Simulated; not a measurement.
# Ho2Ge2Bi2, PBE: a self-consistent calculation at fixed positions

Program: an electronic-structure code (development build), plane waves with its own PAW datasets. The cell is a known structure type with other elements put in, then strained and with its atoms displaced. It was generated, and needn't be a real material.

## Input

Lengths are in Å, energies in eV and positions fractional. Keys for the starting density, mixing and convergence are left out.

```yaml
crystal:
  lattice:
    - [-0.052434, 4.252377, -0.076805]
    - [4.272214, -0.052434, 0.052828]
    - [1.996653, 2.264602, -9.145809]
  atoms:
    - { symbol: Ho, position: [0.081532, 0.142992, 0.752278] }
    - { symbol: Ho, position: [0.890709, 0.847397, 0.247551] }
    - { symbol: Ge, position: [0.499762, 0.017548, 0.986428] }
    - { symbol: Ge, position: [0.014257, 0.542477, 0.993449] }
    - { symbol: Bi, position: [0.304654, 0.306216, 0.386477] }
    - { symbol: Bi, position: [0.666365, 0.675889, 0.642093] }
kpoints:
  mp_grid: { grid: [5, 4, 2], shift: [0.5, 0.5, 0.5] }
magnetization:
  spin_polarized: false
scf:
  occupations: { method: fermi_dirac }
  lower_state_search: "off"
hamiltonian:
  pseudopotentials: { kind: paw }
  xc: pbe
basis:
  ecutwfc: 420
```

## Result

- Free energy: -56019.1869 eV per cell, -9336.5312 eV per atom (its zero depends on the PAW datasets)
- Energy extrapolated to zero smearing: -56018.5220 eV per cell
- Valence electrons: 100
- k-points at the start of the run: 20
- Spin: not polarised

Electrons near each atom are the smooth valence density's integral over a sphere (radii in Å: Ho 1.40, Ge 1.40, Bi 1.40). The spheres may overlap, only waves up to 11 Å⁻¹ are summed, and the values aren't ionic charges.

| Atom | Electrons |
|---|---|
| Ho 1 | 19.01 |
| Ho 2 | 18.91 |
| Ge 3 | 12.74 |
| Ge 4 | 12.72 |
| Bi 5 | 12.88 |
| Bi 6 | 12.86 |

Long-wave Fourier components of the smooth valence density, as its integral over the cell times exp(-iG·r), in electrons:

| h k l | d, Å | Re | Im |
|---|---|---|---|
| 0 0 1 | 9.127 | 8.02 | 3.42 |
| 0 0 2 | 4.564 | -11.5 | 3.03 |
| 0 1 0 | 4.181 | 11.4 | 1.81 |
| 1 0 1 | 4.172 | 11.1 | 0.17 |
| 0 1 1 | 4.136 | 18.5 | 3.38 |
| 1 0 0 | 4.107 | 17.8 | 0.47 |
| 1 0 2 | 3.544 | -7.00 | -5.54 |
| 0 1 -1 | 3.536 | -6.27 | 2.95 |
| 0 1 2 | 3.457 | 0.02 | -0.05 |
| 1 0 -1 | 3.427 | 0.60 | 1.18 |
| 1 -1 0 | 3.049 | 22.5 | -0.79 |
| 0 0 3 | 3.042 | 29.1 | 0.47 |
| 1 1 1 | 2.977 | 23.5 | 7.29 |
| 1 -1 1 | 2.930 | -37.7 | -3.84 |

This state isn't known to be the ground state.
